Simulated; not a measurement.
# Rh2Tm2, PBE: a self-consistent calculation at fixed positions

Program: an electronic-structure code (development build), plane waves with its own PAW datasets. The cell is disordered. It was generated, and needn't be a real material.

## Input

Lengths are in Å, energies in eV and positions fractional. Keys for the starting density, mixing and convergence are left out.

```yaml
crystal:
  lattice:
    - [4.397292, -0.173946, -0.173446]
    - [0.017205, 4.256919, -0.050828]
    - [-0.760276, -0.434599, 4.573711]
  atoms:
    - { symbol: Rh, position: [0.631788, 0.721739, 0.162893] }
    - { symbol: Rh, position: [0.571675, 0.475561, 0.635788] }
    - { symbol: Tm, position: [0.193887, 0.935698, 0.480846] }
    - { symbol: Tm, position: [0.09729, 0.36286, 0.005938] }
kpoints:
  mp_grid: { grid: [4, 4, 4], shift: [0.5, 0.0, 0.5] }
magnetization:
  spin_polarized: false
scf:
  occupations: { method: fermi_dirac }
  lower_state_search: "off"
hamiltonian:
  pseudopotentials: { kind: paw }
  xc: pbe
basis:
  ecutwfc: 420
```

## Result

- Free energy: -38628.6715 eV per cell, -9657.1679 eV per atom (its zero depends on the PAW datasets)
- Energy extrapolated to zero smearing: -38628.2947 eV per cell
- Valence electrons: 80
- k-points at the start of the run: 32
- Spin: not polarised

Electrons near each atom are the smooth valence density's integral over a sphere (radii in Å: Rh 1.40, Tm 1.40). The spheres may overlap, only waves up to 11 Å⁻¹ are summed, and the values aren't ionic charges.

| Atom | Electrons |
|---|---|
| Rh 1 | 16.36 |
| Rh 2 | 16.38 |
| Tm 3 | 21.15 |
| Tm 4 | 21.09 |

Long-wave Fourier components of the smooth valence density, as its integral over the cell times exp(-iG·r), in electrons:

| h k l | d, Å | Re | Im |
|---|---|---|---|
| 0 0 1 | 4.534 | -1.79 | -4.39 |
| 1 0 0 | 4.310 | 0.36 | -12.4 |
| 0 1 0 | 4.226 | -10.6 | 4.33 |
| 1 0 -1 | 3.498 | 9.65 | 9.80 |
| 0 1 -1 | 3.286 | -30.8 | -3.73 |
| 1 -1 0 | 3.108 | 15.9 | -0.40 |
| 1 1 0 | 2.935 | -0.72 | -26.5 |
| 0 1 1 | 2.928 | -8.12 | -19.0 |
| 1 0 1 | 2.849 | 10.8 | 4.34 |
| 1 1 -1 | 2.753 | -28.0 | -6.62 |
| 1 -1 -1 | 2.641 | -8.81 | 35.9 |
| 1 -1 1 | 2.493 | 5.08 | 32.8 |
| 0 0 2 | 2.267 | 20.9 | -12.9 |
| 1 1 1 | 2.250 | -33.6 | 13.4 |

This state isn't known to be the ground state.
